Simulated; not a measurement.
# Mo2F11Sn2Cs, a composed functional: a self-consistent calculation at fixed positions

Program: an electronic-structure code (development build), plane waves with its own PAW datasets. The cell is a known structure type with other elements put in, at an estimated volume. It was generated, and needn't be a real material.

## Input

Lengths are in Å, energies in eV and positions fractional. Keys for the starting density, mixing and convergence are left out.

```yaml
crystal:
  lattice:
    - [0.0, 5.87971223, 0.0]
    - [5.87971223, 0.0, 0.0]
    - [2.93985612, 2.93985612, -7.33019703]
  atoms:
    - { symbol: Mo, position: [0.6258, 0.6258, 0.7484] }
    - { symbol: Mo, position: [0.3742, 0.3742, 0.2516] }
    - { symbol: F, position: [0.5865, 0.5865, 0.269] }
    - { symbol: F, position: [0.5865, 0.1445, 0.269] }
    - { symbol: F, position: [0.1445, 0.1445, 0.269] }
    - { symbol: F, position: [0.1445, 0.5865, 0.269] }
    - { symbol: F, position: [0.4135, 0.8555, 0.731] }
    - { symbol: F, position: [0.4135, 0.4135, 0.731] }
    - { symbol: F, position: [0.8555, 0.4135, 0.731] }
    - { symbol: F, position: [0.8555, 0.8555, 0.731] }
    - { symbol: F, position: [0.2485, 0.2485, 0.503] }
    - { symbol: F, position: [0.7515, 0.7515, 0.497] }
    - { symbol: F, position: [0.5, 0.5, 0.0] }
    - { symbol: Sn, position: [0.75, 0.25, 0.5] }
    - { symbol: Sn, position: [0.25, 0.75, 0.5] }
    - { symbol: Cs, position: [0.0, 0.0, 0.0] }
kpoints:
  mp_grid: { grid: [4, 4, 3], shift: [0.5, 0.5, 0.5] }
magnetization:
  spin_polarized: false
scf:
  occupations: { method: fermi_dirac }
  lower_state_search: "off"
hamiltonian:
  pseudopotentials: { kind: paw }
  xc: { exchange: { rpw86: 0.32, b88: 0.68 }, correlation: pbe }
basis:
  ecutwfc: 420
```

## Result

- Free energy: -36696.5075 eV per cell, -2293.5317 eV per atom (its zero depends on the PAW datasets)
- Energy extrapolated to zero smearing: -36696.3110 eV per cell
- Valence electrons: 142
- k-points at the start of the run: 16
- Spin: not polarised

Electrons near each atom are the smooth valence density's integral over a sphere (radii in Å: Mo 1.40, F 0.96, Sn 1.40, Cs 1.40). The spheres may overlap, only waves up to 11 Å⁻¹ are summed, and the values aren't ionic charges.

| Atom | Electrons |
|---|---|
| Mo 1 | 14.67 |
| Mo 2 | 14.67 |
| F 3 | 6.79 |
| F 4 | 6.79 |
| F 5 | 6.79 |
| F 6 | 6.79 |
| F 7 | 6.79 |
| F 8 | 6.79 |
| F 9 | 6.79 |
| F 10 | 6.79 |
| F 11 | 6.79 |
| F 12 | 6.79 |
| F 13 | 6.91 |
| Sn 14 | 11.91 |
| Sn 15 | 11.91 |
| Cs 16 | 6.70 |

Long-wave Fourier components of the smooth valence density, as its integral over the cell times exp(-iG·r), in electrons:

| h k l | d, Å | Re | Im |
|---|---|---|---|
| 0 0 1 | 7.330 | -31.0 | 0.00 |
| 0 1 0 | 5.457 | -22.3 | 0.00 |
| 0 1 1 | 5.457 | -22.3 | 0.00 |
| 1 0 0 | 5.457 | -22.3 | 0.00 |
| 1 0 1 | 5.457 | -22.3 | 0.00 |
| 1 1 1 | 4.158 | 24.7 | 0.00 |
| 1 -1 0 | 4.158 | 24.7 | 0.00 |
| 0 1 2 | 3.758 | 18.4 | 0.00 |
| 0 1 -1 | 3.758 | 18.4 | 0.00 |
| 1 0 2 | 3.758 | 18.4 | 0.00 |
| 1 0 -1 | 3.758 | 18.4 | 0.00 |
| 0 0 2 | 3.665 | -23.9 | 0.00 |
| 1 1 0 | 3.616 | 16.4 | 0.00 |
| 1 1 2 | 3.616 | 16.4 | 0.00 |

This state isn't known to be the ground state.
